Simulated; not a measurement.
# YbSn3, PBE: a self-consistent calculation at fixed positions

Program: an electronic-structure code (development build), plane waves with its own PAW datasets. The cell is a crystal's, with a point defect. It was generated, and needn't be a real material.

## Input

Lengths are in Å, energies in eV and positions fractional. Keys for the starting density, mixing and convergence are left out.

```yaml
crystal:
  lattice:
    - [4.70787, 0.096378, -0.119284]
    - [0.096378, 4.571622, -0.03029]
    - [-0.119284, -0.03029, 4.356776]
  atoms:
    - { symbol: Yb, position: [0.904235, 0.041648, 0.973107] }
    - { symbol: Sn, position: [0.022013, 0.558275, 0.494459] }
    - { symbol: Sn, position: [0.55453, 0.031984, 0.534992] }
    - { symbol: Sn, position: [0.464169, 0.535404, 0.964435] }
kpoints:
  mp_grid: { grid: [4, 4, 4], shift: [0.5, 0.5, 0.5] }
magnetization:
  spin_polarized: false
scf:
  occupations: { method: fermi_dirac }
  lower_state_search: "off"
hamiltonian:
  pseudopotentials: { kind: paw }
  xc: pbe
basis:
  ecutwfc: 420
```

## Result

- Free energy: -31867.2846 eV per cell, -7966.8211 eV per atom (its zero depends on the PAW datasets)
- Energy extrapolated to zero smearing: -31867.2532 eV per cell
- Valence electrons: 66
- k-points at the start of the run: 32
- Spin: not polarised

Electrons near each atom are the smooth valence density's integral over a sphere (radii in Å: Yb 1.40, Sn 1.40). The spheres may overlap, only waves up to 11 Å⁻¹ are summed, and the values aren't ionic charges.

| Atom | Electrons |
|---|---|
| Yb 1 | 22.34 |
| Sn 2 | 12.34 |
| Sn 3 | 12.47 |
| Sn 4 | 12.34 |

Long-wave Fourier components of the smooth valence density, as its integral over the cell times exp(-iG·r), in electrons:

| h k l | d, Å | Re | Im |
|---|---|---|---|
| 1 0 0 | 4.700 | 6.44 | 11.2 |
| 0 1 0 | 4.568 | 9.23 | -1.07 |
| 0 0 1 | 4.352 | 8.78 | 7.55 |
| 1 1 0 | 3.345 | 9.93 | 14.8 |
| 1 0 -1 | 3.280 | 6.95 | 7.70 |
| 1 -1 0 | 3.211 | 1.85 | 16.0 |
| 0 1 -1 | 3.170 | 7.00 | -6.91 |
| 0 1 1 | 3.132 | 8.56 | -0.81 |
| 1 0 1 | 3.113 | 3.04 | 4.47 |
| 1 1 -1 | 2.713 | 35.9 | -5.16 |
| 1 -1 -1 | 2.618 | 32.7 | 13.1 |
| 1 1 1 | 2.595 | 31.3 | 0.80 |
| 1 -1 1 | 2.551 | 26.1 | 16.3 |
| 2 0 0 | 2.350 | 21.7 | 9.89 |

This state isn't known to be the ground state.
